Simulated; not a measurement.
# Ca2Al4, r2SCAN: a self-consistent calculation at fixed positions

Program: an electronic-structure code (development build), plane waves with its own PAW datasets. The cell is strained, with displaced atoms. It was generated, and needn't be a real material.

## Input

Lengths are in Å, energies in eV and positions fractional. Keys for the starting density, mixing and convergence are left out.

```yaml
crystal:
  lattice:
    - [-0.002865, 4.07231, 4.066245]
    - [4.068878, -0.001811, 4.06519]
    - [4.066851, 4.069229, 0.000216]
  atoms:
    - { symbol: Ca, position: [0.129115, 0.153762, 0.136904] }
    - { symbol: Ca, position: [0.925486, 0.876066, 0.857912] }
    - { symbol: Al, position: [0.546588, 0.469658, 0.476322] }
    - { symbol: Al, position: [0.948467, 0.558713, 0.463546] }
    - { symbol: Al, position: [0.489685, 0.517939, 0.014856] }
    - { symbol: Al, position: [0.464043, 0.974056, 0.532064] }
kpoints:
  mp_grid: { grid: [4, 4, 4], shift: [0.0, 0.0, 0.0] }
magnetization:
  spin_polarized: false
scf:
  occupations: { method: fermi_dirac }
  lower_state_search: "off"
hamiltonian:
  pseudopotentials: { kind: paw }
  xc: r2scan
basis:
  ecutwfc: 500
```

## Result

- Free energy: -5806.2888 eV per cell, -967.7148 eV per atom (its zero depends on the PAW datasets)
- Energy extrapolated to zero smearing: -5806.2364 eV per cell
- Valence electrons: 32
- k-points at the start of the run: 36
- Spin: not polarised

Electrons near each atom are the smooth valence density's integral over a sphere (radii in Å: Ca 1.40, Al 1.40). The spheres may overlap, only waves up to 11 Å⁻¹ are summed, and the values aren't ionic charges.

| Atom | Electrons |
|---|---|
| Ca 1 | 8.46 |
| Ca 2 | 8.49 |
| Al 3 | 2.03 |
| Al 4 | 2.04 |
| Al 5 | 1.99 |
| Al 6 | 2.04 |

Long-wave Fourier components of the smooth valence density, as the integral over the cell of the density times exp(-iG·r), in electrons:

| h k l | d, Å | Re | Im |
|---|---|---|---|
| 1 0 0 | 4.701 | 8.73 | -1.57 |
| 0 1 0 | 4.699 | 6.56 | -0.17 |
| 1 1 1 | 4.697 | -7.50 | 3.05 |
| 0 0 1 | 4.696 | 6.49 | -0.30 |
| 1 0 1 | 4.072 | 0.95 | -0.95 |
| 0 1 1 | 4.069 | -2.54 | 0.82 |
| 1 1 0 | 4.066 | 0.88 | -0.88 |
| 1 -1 0 | 2.880 | 10.4 | -1.24 |
| 2 1 1 | 2.877 | -9.73 | 4.33 |
| 1 1 2 | 2.877 | -10.3 | 2.27 |
| 0 1 -1 | 2.877 | 10.6 | -1.58 |
| 1 0 -1 | 2.876 | 10.1 | -2.09 |
| 1 2 1 | 2.876 | -10.0 | 4.03 |
| 2 0 1 | 2.456 | -4.97 | 1.60 |

This state isn't known to be the ground state.
